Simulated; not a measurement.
# Cu2I2, a composed functional: a self-consistent calculation at fixed positions

Program: an electronic-structure code (development build), plane waves with its own PAW datasets. The cell is strained, with displaced atoms. It was generated, and needn't be a real material.

## Input

Lengths are in Å, energies in eV and positions fractional. Keys for the starting density, mixing and convergence are left out.

```yaml
crystal:
  lattice:
    - [-3.056556, 6.176577, 3.036817]
    - [3.034572, 0.015362, 2.98411]
    - [3.060022, 3.095066, -0.010089]
  atoms:
    - { symbol: Cu, position: [0.121107, 0.410276, 0.165046] }
    - { symbol: Cu, position: [0.626245, 0.849918, 0.243418] }
    - { symbol: I, position: [0.988767, 0.018824, 0.943483] }
    - { symbol: I, position: [0.504558, 0.481065, 0.080755] }
kpoints:
  mp_grid: { grid: [2, 3, 3], shift: [0, 0, 0] }
magnetization:
  spin_polarized: false
scf:
  occupations: { method: fermi_dirac, width: 0.0306 }
hamiltonian:
  pseudopotentials: { kind: paw }
  xc: { exchange: pbe, correlation: pbe, exx: { coeff: 0.425 } }
basis:
  ecutwfc: 420
```

## Result

The hybrid ran on the mesh above. Its free energy and density were then corrected to a 3×5×5 mesh, by adding the change that a PBE run showed between the two meshes.

- Free energy: -28287.9118 eV per cell, -7071.9780 eV per atom (its zero depends on the PAW datasets)
- Valence electrons: 72
- k-points at the start of the run: 10
- Spin: not polarised

Electrons near each atom are the smooth valence density's integral over a sphere (radii in Å: Cu 1.40, I 1.40). The spheres may overlap, only waves up to 11 Å⁻¹ are summed, and the values aren't ionic charges.

| Atom | Electrons |
|---|---|
| Cu 1 | 18.35 |
| Cu 2 | 18.62 |
| I 3 | 15.22 |
| I 4 | 15.22 |

Long-wave Fourier components of the smooth valence density, as its integral over the cell times exp(-iG·r), in electrons:

| h k l | d, Å | Re | Im |
|---|---|---|---|
| 1 0 0 | 7.067 | 0.36 | 1.93 |
| 1 0 1 | 3.714 | 7.84 | 7.10 |
| 0 1 1 | 3.674 | -0.35 | 5.72 |
| 0 1 0 | 3.617 | -4.07 | 1.57 |
| 2 0 0 | 3.534 | 23.4 | -30.2 |
| 0 0 1 | 3.532 | 29.4 | -30.6 |
| 1 1 1 | 3.516 | 13.2 | 28.8 |
| 1 -1 0 | 3.492 | 21.2 | 30.9 |
| 2 0 1 | 3.088 | -9.36 | -9.23 |
| 1 -1 -1 | 3.053 | -8.91 | 9.16 |
| 1 1 0 | 3.002 | -8.72 | 1.10 |
| 2 -1 0 | 2.800 | -4.83 | 8.32 |
| 2 1 1 | 2.798 | -1.93 | 8.82 |
| 1 0 -1 | 2.796 | 3.84 | -12.6 |

This state isn't known to be the ground state.
